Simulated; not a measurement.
# Tl2Au2P2Se6, a composed functional: a self-consistent calculation at fixed positions

Program: an electronic-structure code (development build), plane waves with its own PAW datasets. The cell is strained, with displaced atoms. It was generated, and needn't be a real material.

## Input

Lengths are in Å, energies in eV and positions fractional. Keys for the starting density, mixing and convergence are left out.

```yaml
crystal:
  lattice:
    - [6.036684, 3.49661, -0.078269]
    - [6.170669, -3.725417, -0.003978]
    - [-1.816146, -3.500245, -7.239199]
  atoms:
    - { symbol: Tl, position: [0.036269, 0.282185, 0.781355] }
    - { symbol: Tl, position: [0.947493, 0.716994, 0.246734] }
    - { symbol: Au, position: [0.203363, 0.788648, 0.98419] }
    - { symbol: Au, position: [0.74908, 0.24745, 0.997588] }
    - { symbol: P, position: [0.374523, 0.0464, 0.358755] }
    - { symbol: P, position: [0.603736, 0.968534, 0.656186] }
    - { symbol: Se, position: [0.444091, 0.226634, 0.211268] }
    - { symbol: Se, position: [0.57313, 0.791015, 0.798076] }
    - { symbol: Se, position: [0.974569, 0.805576, 0.674561] }
    - { symbol: Se, position: [0.465592, 0.71019, 0.313782] }
    - { symbol: Se, position: [0.013347, 0.199966, 0.303781] }
    - { symbol: Se, position: [0.45654, 0.338439, 0.64245] }
kpoints:
  mp_grid: { grid: [4, 3, 3], shift: [0.5, 0.5, 0.5] }
magnetization:
  spin_polarized: false
scf:
  occupations: { method: cold, width: 0.0773 }
  lower_state_search: "off"
hamiltonian:
  pseudopotentials: { kind: paw }
  xc: { exchange: r2scan, correlation: pbesol }
basis:
  ecutwfc: 500
```

## Result

- Free energy: -83729.6315 eV per cell, -6977.4693 eV per atom (its zero depends on the PAW datasets)
- Energy extrapolated to zero smearing: -83729.6315 eV per cell
- Valence electrons: 170
- k-points at the start of the run: 18
- Spin: not polarised

Electrons near each atom are the smooth valence density's integral over a sphere (radii in Å: Tl 1.40, Au 1.40, P 1.39, Se 1.40). The spheres may overlap, only waves up to 11 Å⁻¹ are summed, and the values aren't ionic charges.

| Atom | Electrons |
|---|---|
| Tl 1 | 11.11 |
| Tl 2 | 11.11 |
| Au 3 | 17.89 |
| Au 4 | 17.83 |
| P 5 | 5.45 |
| P 6 | 5.76 |
| Se 7 | 15.21 |
| Se 8 | 15.54 |
| Se 9 | 15.25 |
| Se 10 | 15.14 |
| Se 11 | 15.45 |
| Se 12 | 15.02 |

Long-wave Fourier components of the smooth valence density, as its integral over the cell times exp(-iG·r), in electrons:

| h k l | d, Å | Re | Im |
|---|---|---|---|
| 0 0 1 | 7.288 | 13.4 | -1.17 |
| 0 1 0 | 6.074 | 11.2 | 0.34 |
| 1 1 0 | 5.917 | 16.7 | 3.42 |
| 1 0 -1 | 5.837 | 16.5 | 2.18 |
| 0 1 1 | 5.460 | -7.90 | -1.05 |
| 1 0 0 | 5.408 | -5.86 | -2.98 |
| 1 1 -1 | 5.263 | 32.7 | -2.68 |
| 0 1 -1 | 4.141 | 15.1 | -0.41 |
| 1 1 1 | 4.128 | 11.0 | -8.07 |
| 1 0 -2 | 4.011 | 0.79 | -2.62 |
| 0 0 2 | 3.644 | -38.8 | 1.90 |
| 1 0 1 | 3.611 | -4.54 | 5.51 |
| 1 -1 -1 | 3.608 | -28.3 | -7.50 |
| 1 2 0 | 3.601 | -0.78 | -4.71 |

This state isn't known to be the ground state.
